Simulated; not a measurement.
# MnF2, r2SCAN: a self-consistent calculation at fixed positions

Program: an electronic-structure code (development build), plane waves with its own PAW datasets. The cell is a known structure type with other elements put in, at an estimated volume. It was generated, and needn't be a real material.

## Input

Lengths are in Å, energies in eV and positions fractional. Keys for the starting density, mixing and convergence are left out.

```yaml
crystal:
  lattice:
    - [2.970354, 0.0, 0.0]
    - [-1.485177, 2.572403, 0.0]
    - [0.0, -1.714932, 4.692717]
  atoms:
    - { symbol: Mn, position: [0.0, 0.0, 0.0] }
    - { symbol: F, position: [0.25, 0.5, 0.75] }
    - { symbol: F, position: [0.75, 0.5, 0.25] }
kpoints:
  mp_grid: { grid: [7, 7, 4], shift: [0.0, 0.0, 0.5] }
magnetization:
  spin_polarized: false
scf:
  occupations: { method: fermi_dirac, width: 0.1273 }
  lower_state_search: "off"
hamiltonian:
  pseudopotentials: { kind: paw }
  xc: r2scan
basis:
  ecutwfc: 500
```

## Result

- Free energy: -5522.6092 eV per cell, -1840.8697 eV per atom (its zero depends on the PAW datasets)
- Energy extrapolated to zero smearing: -5522.4996 eV per cell
- Valence electrons: 29
- k-points at the start of the run: 56
- Spin: not polarised

Electrons near each atom are the smooth valence density's integral over a sphere (radii in Å: Mn 1.40, F 0.96). The spheres may overlap, only waves up to 11 Å⁻¹ are summed, and the values aren't ionic charges.

| Atom | Electrons |
|---|---|
| Mn 1 | 14.48 |
| F 2 | 6.72 |
| F 3 | 6.72 |

Long-wave Fourier components of the smooth valence density, as its integral over the cell times exp(-iG·r), in electrons:

| h k l | d, Å | Re | Im |
|---|---|---|---|
| 0 0 1 | 4.693 | 12.5 | 0.00 |
| 0 1 -1 | 2.530 | 9.26 | 0.00 |
| 1 0 0 | 2.530 | 9.26 | 0.00 |
| 1 -1 0 | 2.530 | 9.26 | 0.00 |
| 0 1 0 | 2.416 | -0.53 | 0.00 |
| 1 0 -1 | 2.416 | -0.53 | 0.00 |
| 1 -1 1 | 2.416 | -0.53 | 0.00 |
| 0 0 2 | 2.346 | -0.40 | 0.00 |
| 0 1 -2 | 2.077 | 16.1 | 0.00 |
| 1 0 1 | 2.077 | 16.1 | 0.00 |
| 1 -1 -1 | 2.077 | 16.1 | 0.00 |
| 0 1 1 | 1.899 | 7.20 | 0.00 |
| 1 0 -2 | 1.899 | 7.20 | 0.00 |
| 1 -1 2 | 1.899 | 7.20 | 0.00 |

This state isn't known to be the ground state.
